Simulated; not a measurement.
# H2S, a composed functional: a self-consistent calculation at fixed positions

Program: an electronic-structure code (development build), plane waves with its own PAW datasets. The cell matches entry 1539474 of the Crystallography Open Database, at 0.969 times its volume per atom.

## Input

Lengths are in Å, energies in eV and positions fractional. Keys for the starting density, mixing and convergence are left out.

```yaml
crystal:
  lattice:
    - [0.0, 2.82651591, 2.82651591]
    - [2.82651591, 0.0, 2.82651591]
    - [2.82651591, 2.82651591, 0.0]
  atoms:
    - { symbol: H, position: [0.25, 0.25, 0.25] }
    - { symbol: H, position: [0.75, 0.75, 0.75] }
    - { symbol: S, position: [0.0, 0.0, 0.0] }
kpoints:
  mp_grid: { grid: [6, 6, 6], shift: [0.0, 0.0, 0.0] }
magnetization:
  spin_polarized: false
scf:
  occupations: { method: fermi_dirac }
  lower_state_search: "off"
hamiltonian:
  pseudopotentials: { kind: paw }
  xc: { exchange: { pbe: 0.21, b88: 0.79 }, correlation: lyp }
basis:
  ecutwfc: 420
```

## Result

- Free energy: -933.4070 eV per cell, -311.1357 eV per atom (its zero depends on the PAW datasets)
- Energy extrapolated to zero smearing: -933.3825 eV per cell
- Valence electrons: 8
- k-points at the start of the run: 16
- Spin: not polarised

Electrons near each atom are the smooth valence density's integral over a sphere (radii in Å: H 0.66, S 1.32). The spheres may overlap, only waves up to 11 Å⁻¹ are summed, and the values aren't ionic charges.

| Atom | Electrons |
|---|---|
| H 1 | 0.41 |
| H 2 | 0.41 |
| S 3 | 4.81 |

Long-wave Fourier components of the smooth valence density, as its integral over the cell times exp(-iG·r), in electrons:

| h k l | d, Å | Re | Im |
|---|---|---|---|
| 0 0 1 | 3.264 | 2.86 | 0.00 |
| 0 1 0 | 3.264 | 2.86 | 0.00 |
| 1 0 0 | 3.264 | 2.86 | 0.00 |
| 1 1 1 | 3.264 | 2.86 | 0.00 |
| 0 1 1 | 2.826 | 1.23 | 0.00 |
| 1 0 1 | 2.826 | 1.23 | 0.00 |
| 1 1 0 | 2.826 | 1.23 | 0.00 |
| 1 2 1 | 1.999 | 1.37 | 0.00 |
| 2 1 1 | 1.999 | 1.37 | 0.00 |
| 0 1 -1 | 1.999 | 1.37 | 0.00 |
| 1 0 -1 | 1.999 | 1.37 | 0.00 |
| 1 1 2 | 1.999 | 1.37 | 0.00 |
| 1 -1 0 | 1.999 | 1.37 | 0.00 |
| 0 1 2 | 1.704 | 0.28 | 0.00 |

This state isn't known to be the ground state.
